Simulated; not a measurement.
# In2Si2O7, r2SCAN: a self-consistent calculation at fixed positions

Program: an electronic-structure code (development build), plane waves with its own PAW datasets. The cell is strained, with displaced atoms. It was generated, and needn't be a real material.

## Input

Lengths are in Å, energies in eV and positions fractional. Keys for the starting density, mixing and convergence are left out.

```yaml
crystal:
  lattice:
    - [3.23575, 4.182131, -0.039022]
    - [3.229626, -4.177415, -0.014929]
    - [1.065841, 0.013596, -4.48849]
  atoms:
    - { symbol: In, position: [0.307143, 0.676361, 0.011549] }
    - { symbol: In, position: [0.687178, 0.305991, 0.009987] }
    - { symbol: Si, position: [0.231303, 0.224203, 0.584859] }
    - { symbol: Si, position: [0.777588, 0.790622, 0.413894] }
    - { symbol: O, position: [0.003566, 0.997943, 0.502394] }
    - { symbol: O, position: [0.393877, 0.383353, 0.29513] }
    - { symbol: O, position: [0.600937, 0.62452, 0.703183] }
    - { symbol: O, position: [0.387518, 0.0718, 0.784004] }
    - { symbol: O, position: [0.932372, 0.606136, 0.199904] }
    - { symbol: O, position: [0.603801, 0.922218, 0.212314] }
    - { symbol: O, position: [0.088269, 0.398099, 0.805619] }
kpoints:
  mp_grid: { grid: [4, 4, 4], shift: [0.0, 0.5, 0.0] }
magnetization:
  spin_polarized: false
scf:
  occupations: { method: gaussian, width: 0.2314 }
  lower_state_search: "off"
hamiltonian:
  pseudopotentials: { kind: paw }
  xc: r2scan
total_charge: -2
basis:
  ecutwfc: 500
```

## Result

- Free energy: -16462.7905 eV per cell, -1496.6173 eV per atom (its zero depends on the PAW datasets)
- Energy extrapolated to zero smearing: -16462.7739 eV per cell
- Valence electrons: 78
- k-points at the start of the run: 32
- Spin: not polarised

Electrons near each atom are the smooth valence density's integral over a sphere (radii in Å: In 1.40, Si 1.40, O 0.95). The spheres may overlap, only waves up to 11 Å⁻¹ are summed, and the values aren't ionic charges.

| Atom | Electrons |
|---|---|
| In 1 | 12.26 |
| In 2 | 12.16 |
| Si 3 | 8.24 |
| Si 4 | 8.01 |
| O 5 | 6.14 |
| O 6 | 6.16 |
| O 7 | 6.10 |
| O 8 | 6.00 |
| O 9 | 5.95 |
| O 10 | 6.01 |
| O 11 | 5.97 |

Long-wave Fourier components of the smooth valence density, as its integral over the cell times exp(-iG·r), in electrons:

| h k l | d, Å | Re | Im |
|---|---|---|---|
| 1 0 0 | 5.020 | -9.03 | -1.19 |
| 0 1 0 | 5.020 | -8.61 | -0.01 |
| 0 0 1 | 4.479 | 13.5 | -1.23 |
| 1 -1 0 | 4.180 | -2.76 | 0.97 |
| 1 0 1 | 3.721 | -2.18 | 0.02 |
| 0 1 1 | 3.706 | -5.77 | 0.17 |
| 1 1 0 | 3.139 | 1.48 | 1.51 |
| 0 1 -1 | 3.068 | -14.0 | -1.14 |
| 1 -1 1 | 3.065 | -22.3 | 1.91 |
| 1 0 -1 | 3.059 | -12.5 | -0.30 |
| 1 -1 -1 | 3.047 | -21.3 | -0.54 |
| 1 1 1 | 2.920 | 18.5 | 0.14 |
| 2 -1 0 | 2.547 | 7.49 | -1.07 |
| 1 -2 0 | 2.547 | 9.72 | -1.63 |

This state isn't known to be the ground state.
